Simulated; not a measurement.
# HgAg2I4, PBE: a self-consistent calculation at fixed positions

Program: an electronic-structure code (development build), plane waves with its own PAW datasets. The cell is strained, with displaced atoms. It was generated, and needn't be a real material.

## Input

Lengths are in Å, energies in eV and positions fractional. Keys for the starting density, mixing and convergence are left out.

```yaml
crystal:
  lattice:
    - [0.13282, 6.189755, -0.174469]
    - [6.208268, 0.13282, -0.08737]
    - [3.257907, 3.335742, -6.580591]
  atoms:
    - { symbol: Hg, position: [0.009412, 0.9875, 0.024567] }
    - { symbol: Ag, position: [0.508553, 0.493487, 0.021124] }
    - { symbol: I, position: [0.381687, 0.380212, 0.764698] }
    - { symbol: I, position: [0.61017, 0.120224, 0.253022] }
    - { symbol: I, position: [0.879053, 0.866157, 0.748952] }
    - { symbol: I, position: [0.12917, 0.63193, 0.242583] }
    - { symbol: Ag, position: [0.742077, 0.257063, 0.514962] }
kpoints:
  mp_grid: { grid: [4, 3, 3], shift: [0.5, 0.5, 0.5] }
magnetization:
  spin_polarized: false
scf:
  occupations: { method: fermi_dirac, width: 0.0115 }
  lower_state_search: "off"
hamiltonian:
  pseudopotentials: { kind: paw }
  xc: pbe
basis:
  ecutwfc: 420
```

## Result

- Free energy: -59047.0456 eV per cell, -8435.2922 eV per atom (its zero depends on the PAW datasets)
- Energy extrapolated to zero smearing: -59047.0456 eV per cell
- Valence electrons: 126
- k-points at the start of the run: 18
- Spin: not polarised

Electrons near each atom are the smooth valence density's integral over a sphere (radii in Å: Hg 1.40, Ag 1.40, I 1.40). The spheres may overlap, only waves up to 11 Å⁻¹ are summed, and the values aren't ionic charges.

| Atom | Electrons |
|---|---|
| Hg 1 | 18.70 |
| Ag 2 | 18.21 |
| I 3 | 15.16 |
| I 4 | 15.17 |
| I 5 | 15.13 |
| I 6 | 15.25 |
| Ag 7 | 18.09 |

Long-wave Fourier components of the smooth valence density, as its integral over the cell times exp(-iG·r), in electrons:

| h k l | d, Å | Re | Im |
|---|---|---|---|
| 0 0 1 | 6.441 | 19.2 | -3.36 |
| 1 0 1 | 5.693 | -2.20 | -17.8 |
| 0 1 1 | 5.646 | 0.89 | 14.8 |
| 0 1 0 | 5.533 | -0.44 | -14.3 |
| 1 0 0 | 5.457 | -1.71 | 15.4 |
| 1 1 1 | 4.472 | 15.5 | -0.25 |
| 1 -1 0 | 4.289 | 15.3 | -7.24 |
| 1 1 2 | 3.777 | 41.0 | -58.2 |
| 1 0 2 | 3.619 | 3.16 | 11.3 |
| 1 -1 1 | 3.603 | 42.3 | 39.1 |
| 1 1 0 | 3.577 | 42.3 | 46.3 |
| 0 1 2 | 3.574 | -0.68 | -15.7 |
| 1 -1 -1 | 3.538 | 42.4 | -42.3 |
| 0 1 -1 | 3.488 | -2.05 | 15.7 |

This state isn't known to be the ground state.
